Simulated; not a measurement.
# Pd3Tl3Dy3, PBE +U: a self-consistent calculation at fixed positions

Program: an electronic-structure code (development build), plane waves with its own PAW datasets. The cell is strained, with displaced atoms. It was generated, and needn't be a real material.

## Input

Lengths are in Å, energies in eV and positions fractional. Keys for the starting density, mixing and convergence are left out.

```yaml
crystal:
  lattice:
    - [7.862465, -0.179126, -0.225597]
    - [-4.086361, 6.976408, 0.371862]
    - [-0.109, 0.144533, 3.854947]
  atoms:
    - { symbol: Pd, position: [0.997525, 0.993355, 0.45528], spin: 1.0 }
    - { symbol: Pd, position: [0.347539, 0.666232, 0.961938], spin: 1.0 }
    - { symbol: Pd, position: [0.678006, 0.338847, 0.99941], spin: 1.0 }
    - { symbol: Tl, position: [0.255689, 0.995183, 0.999753], spin: 0.0 }
    - { symbol: Tl, position: [0.760513, 0.76812, 0.980547], spin: 0.0 }
    - { symbol: Tl, position: [0.003506, 0.246867, 0.993539], spin: 0.0 }
    - { symbol: Dy, position: [0.583176, 0.994325, 0.523472], spin: 5.0 }
    - { symbol: Dy, position: [0.421945, 0.409092, 0.523076], spin: 5.0 }
    - { symbol: Dy, position: [0.010087, 0.578179, 0.485942], spin: 5.0 }
kpoints:
  mp_grid: { grid: [3, 3, 5], shift: [0.5, 0.5, 0.0] }
magnetization:
  spin_polarized: true
scf:
  occupations: { method: fermi_dirac }
  lower_state_search: full
hamiltonian:
  pseudopotentials: { kind: paw }
  xc: pbe
  hubbard:
    projectors: all-electron-ortho-atomic
    sites:
      - { species: Dy, l: f, u: 7.74, j: 0.68 }
      - { species: Pd, l: d, u: 2.61, j: 0.65 }
basis:
  ecutwfc: 420
```

## Result

- Free energy: -87069.7202 eV per cell, -9674.4134 eV per atom (its zero depends on the PAW datasets)
- Energy extrapolated to zero smearing: -87069.6454 eV per cell
- Valence electrons: 153
- k-points at the start of the run: 23
- Spin: collinear
- Total spin moment of the cell: about 4.0 μB

Electrons near each atom are the smooth valence density's integral over a sphere (radii in Å: Pd 1.40, Tl 1.40, Dy 1.40). The spheres may overlap, only waves up to 11 Å⁻¹ are summed, and the values aren't ionic charges. The spin moments are the program's own, from other spheres that don't overlap.

| Atom | Electrons | Spin moment, μB |
|---|---|---|
| Pd 1 | 17.52 | 0.00 |
| Pd 2 | 17.36 | 0.00 |
| Pd 3 | 17.33 | -0.01 |
| Tl 4 | 11.40 | 0.00 |
| Tl 5 | 11.45 | 0.00 |
| Tl 6 | 11.42 | 0.00 |
| Dy 7 | 18.00 | -4.01 |
| Dy 8 | 17.97 | 4.01 |
| Dy 9 | 17.98 | 4.02 |

Long-wave Fourier components of the smooth valence density, as its integral over the cell times exp(-iG·r), in electrons:

| h k l | d, Å | Re | Im |
|---|---|---|---|
| 1 -1 0 | 6.941 | -1.83 | 1.75 |
| 0 1 0 | 6.868 | -0.72 | 0.64 |
| 1 0 0 | 6.694 | -2.05 | 0.70 |
| 1 -2 0 | 4.029 | 18.4 | 10.2 |
| 2 -1 0 | 3.924 | 12.7 | -10.2 |
| 1 1 0 | 3.884 | 14.2 | 10.0 |
| 0 0 1 | 3.842 | -4.22 | 3.95 |
| 1 -1 -1 | 3.490 | -1.70 | 3.30 |
| 2 -2 0 | 3.470 | 20.1 | -0.64 |
| 0 1 1 | 3.463 | -8.13 | -3.71 |
| 0 2 0 | 3.434 | 20.5 | 5.49 |
| 1 0 -1 | 3.348 | -8.27 | 11.0 |
| 2 0 0 | 3.347 | 21.0 | 1.38 |
| 1 0 1 | 3.317 | -5.44 | -8.17 |

This state isn't known to be the ground state. An open f shell has many self-consistent states, and a run often ends in a higher one.
